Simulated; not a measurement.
# Tl2Yb2In2, PBE +U: a self-consistent calculation at fixed positions

Program: an electronic-structure code (development build), plane waves with its own PAW datasets. The cell is a known structure type with other elements put in, then strained and with its atoms displaced. It was generated, and needn't be a real material.

## Input

Lengths are in Å, energies in eV and positions fractional. Keys for the starting density, mixing and convergence are left out.

```yaml
crystal:
  lattice:
    - [2.417479, 4.320543, -0.080653]
    - [-2.496648, 4.366252, 0.104748]
    - [-0.30972, 0.023239, 8.010833]
  atoms:
    - { symbol: Tl, position: [0.323386, 0.394727, 0.699489], spin: 0.0 }
    - { symbol: Tl, position: [0.692564, 0.617803, 0.212353], spin: 0.0 }
    - { symbol: Yb, position: [0.008715, 0.003599, 0.982293], spin: 1.0 }
    - { symbol: Yb, position: [0.022922, 0.019266, 0.512541], spin: 1.0 }
    - { symbol: In, position: [0.320292, 0.307313, 0.269445], spin: 0.0 }
    - { symbol: In, position: [0.671131, 0.670495, 0.779048], spin: 0.0 }
kpoints:
  mp_grid: { grid: [4, 4, 3], shift: [0.5, 0.0, 0.5] }
magnetization:
  spin_polarized: true
scf:
  occupations: { method: methfessel_paxton, width: 0.0114 }
hamiltonian:
  pseudopotentials: { kind: paw }
  xc: pbe
  hubbard:
    projectors: all-electron-ortho-atomic
    sites: [{ species: Yb, l: f, u: 6.83, j: 0.77 }]
basis:
  ecutwfc: 420
```

## Result

- Free energy: -61674.6519 eV per cell, -10279.1086 eV per atom (its zero depends on the PAW datasets)
- Energy extrapolated to zero smearing: -61674.6519 eV per cell
- Valence electrons: 100
- k-points at the start of the run: 24
- Spin: collinear, with every site's spin moment under 0.01 μB

Electrons near each atom are the smooth valence density's integral over a sphere (radii in Å: Tl 1.40, Yb 1.40, In 1.40). The spheres may overlap, only waves up to 11 Å⁻¹ are summed, and the values aren't ionic charges.

| Atom | Electrons |
|---|---|
| Tl 1 | 11.42 |
| Tl 2 | 11.40 |
| Yb 3 | 22.06 |
| Yb 4 | 22.08 |
| In 5 | 11.50 |
| In 6 | 11.52 |

Long-wave Fourier components of the smooth valence density, as its integral over the cell times exp(-iG·r), in electrons:

| h k l | d, Å | Re | Im |
|---|---|---|---|
| 0 0 1 | 7.993 | -0.28 | 3.90 |
| 1 1 0 | 4.343 | 20.8 | -7.35 |
| 0 1 0 | 4.303 | 16.4 | -2.79 |
| 1 0 0 | 4.237 | 22.3 | -3.72 |
| 0 0 2 | 3.997 | 4.38 | -2.54 |
| 0 1 1 | 3.903 | -5.10 | 9.63 |
| 1 0 -1 | 3.846 | 0.74 | 6.04 |
| 1 1 1 | 3.823 | -1.14 | 3.07 |
| 1 1 -1 | 3.809 | 1.53 | -9.63 |
| 0 1 -1 | 3.684 | 5.58 | 5.02 |
| 1 0 1 | 3.649 | -0.28 | 10.6 |
| 0 1 2 | 3.035 | 46.3 | 2.31 |
| 1 0 -2 | 3.004 | 45.0 | -5.53 |
| 1 1 2 | 2.948 | 45.2 | -4.21 |

This state isn't known to be the ground state.
